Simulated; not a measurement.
# La8Ge4Mg4O24, r2SCAN: a self-consistent calculation at fixed positions

Program: an electronic-structure code (development build), plane waves with its own PAW datasets. The cell is a slab in vacuum. It was generated, and needn't be a real material.

## Input

Lengths are in Å, energies in eV and positions fractional. Keys for the starting density, mixing and convergence are left out.

```yaml
crystal:
  lattice:
    - [5.418575, 0.0, 0.0]
    - [2.563971, -11.73209, 0.0]
    - [0.0, 0.0, 23.66860868]
  atoms:
    - { symbol: La, position: [0.682149, 0.986806, 0.39107385] }
    - { symbol: La, position: [0.056347, 0.353082, 0.47085543] }
    - { symbol: La, position: [0.349198, 0.691578, 0.5426954] }
    - { symbol: La, position: [0.67209, 0.066423, 0.61390915] }
    - { symbol: Ge, position: [0.308478, 0.807564, 0.40599844] }
    - { symbol: Ge, position: [0.593869, 0.188882, 0.48330821] }
    - { symbol: Ge, position: [0.896725, 0.556097, 0.55989644] }
    - { symbol: Ge, position: [0.185001, 0.923864, 0.63587578] }
    - { symbol: Mg, position: [0.12213, 0.137294, 0.37856751] }
    - { symbol: Mg, position: [0.434149, 0.521604, 0.44905658] }
    - { symbol: Mg, position: [0.717871, 0.862538, 0.51978195] }
    - { symbol: Mg, position: [0.035866, 0.231758, 0.58928323] }
    - { symbol: O, position: [0.188277, 0.983265, 0.40730524] }
    - { symbol: O, position: [0.471, 0.344259, 0.48723254] }
    - { symbol: O, position: [0.816598, 0.716777, 0.55411393] }
    - { symbol: O, position: [0.140048, 0.067738, 0.62763721] }
    - { symbol: O, position: [0.753102, 0.269196, 0.64087454] }
    - { symbol: O, position: [0.809754, 0.185996, 0.43472277] }
    - { symbol: O, position: [0.134812, 0.536632, 0.5090952] }
    - { symbol: O, position: [0.43799, 0.911636, 0.57724242] }
    - { symbol: O, position: [0.227756, 0.452989, 0.38153085] }
    - { symbol: O, position: [0.541468, 0.818823, 0.45676502] }
    - { symbol: O, position: [0.845731, 0.185004, 0.53627169] }
    - { symbol: O, position: [0.15832, 0.555846, 0.60534447] }
    - { symbol: O, position: [0.769356, 0.46677, 0.39460355] }
    - { symbol: O, position: [0.024284, 0.832153, 0.47147929] }
    - { symbol: O, position: [0.38894, 0.193895, 0.53751705] }
    - { symbol: O, position: [0.6714, 0.567655, 0.61933247] }
    - { symbol: O, position: [0.049112, 0.816423, 0.36482527] }
    - { symbol: O, position: [0.332882, 0.185454, 0.43383503] }
    - { symbol: O, position: [0.665777, 0.550394, 0.50508816] }
    - { symbol: O, position: [0.945522, 0.914747, 0.58543688] }
    - { symbol: O, position: [0.352297, 0.673242, 0.4116439] }
    - { symbol: O, position: [0.671822, 0.035196, 0.48722781] }
    - { symbol: O, position: [0.973131, 0.390412, 0.56278495] }
    - { symbol: O, position: [0.273171, 0.761079, 0.63816485] }
    - { symbol: La, position: [0.531347, 0.294856, 0.35912546] }
    - { symbol: La, position: [0.848988, 0.673358, 0.43499925] }
    - { symbol: La, position: [0.170429, 0.024915, 0.49643683] }
    - { symbol: La, position: [0.460484, 0.381943, 0.58286346] }
kpoints:
  mp_grid: { grid: [4, 2, 1], shift: [0.5, 0.5, 0.0] }
magnetization:
  spin_polarized: false
scf:
  occupations: { method: fermi_dirac }
  lower_state_search: "off"
hamiltonian:
  pseudopotentials: { kind: paw }
  xc: r2scan
efield:
  axis: 3
  dipole_correction: true
basis:
  ecutwfc: 500
```

## Result

- Free energy: -88707.7470 eV per cell, -2217.6937 eV per atom (its zero depends on the PAW datasets)
- Energy extrapolated to zero smearing: -88707.5371 eV per cell
- Valence electrons: 328
- k-points at the start of the run: 4
- Spin: not polarised

Electrons near each atom are the smooth valence density's integral over a sphere (radii in Å: La 1.40, Ge 1.40, Mg 1.40, O 0.95). The spheres may overlap, only waves up to 11 Å⁻¹ are summed, and the values aren't ionic charges.

| Atom | Electrons |
|---|---|
| La 1 | 8.16 |
| La 2 | 8.39 |
| La 3 | 8.23 |
| La 4 | 8.24 |
| Ge 5 | 15.49 |
| Ge 6 | 16.45 |
| Ge 7 | 15.43 |
| Ge 8 | 14.41 |
| Mg 9 | 9.69 |
| Mg 10 | 9.75 |
| Mg 11 | 10.23 |
| Mg 12 | 10.24 |
| O 13 | 5.81 |
| O 14 | 5.88 |
| O 15 | 5.75 |
| O 16 | 5.80 |
| O 17 | 5.65 |
| O 18 | 5.95 |
| O 19 | 5.89 |
| O 20 | 5.74 |
| O 21 | 5.55 |
| O 22 | 5.90 |
| O 23 | 5.89 |
| O 24 | 5.68 |
| O 25 | 5.53 |
| O 26 | 5.75 |
| O 27 | 5.91 |
| O 28 | 5.52 |
| O 29 | 5.76 |
| O 30 | 5.88 |
| O 31 | 5.89 |
| O 32 | 5.83 |
| O 33 | 5.96 |
| O 34 | 5.84 |
| O 35 | 5.82 |
| O 36 | 5.49 |
| La 37 | 8.20 |
| La 38 | 8.25 |
| La 39 | 8.28 |
| La 40 | 8.26 |

Long-wave Fourier components of the smooth valence density, as its integral over the cell times exp(-iG·r), in electrons:

| h k l | d, Å | Re | Im |
|---|---|---|---|
| 0 0 1 | 23.669 | -280 | 4.29 |
| 0 0 2 | 11.834 | 163 | -5.35 |
| 0 1 0 | 11.732 | 15.3 | -3.87 |
| 0 1 1 | 10.512 | -10.9 | 4.24 |
| 0 1 -1 | 10.512 | -7.05 | 1.60 |
| 0 1 2 | 8.332 | -4.65 | -0.16 |
| 0 1 -2 | 8.332 | -5.47 | -3.18 |
| 0 0 3 | 7.889 | -37.9 | 1.97 |
| 0 1 3 | 6.547 | 20.1 | -5.91 |
| 0 1 -3 | 6.547 | 12.4 | 11.7 |
| 0 0 4 | 5.917 | -41.3 | 3.58 |
| 0 2 0 | 5.866 | -2.27 | -2.35 |
| 0 2 1 | 5.694 | 4.88 | 16.0 |
| 0 2 -1 | 5.694 | -0.17 | -5.83 |

This state isn't known to be the ground state.
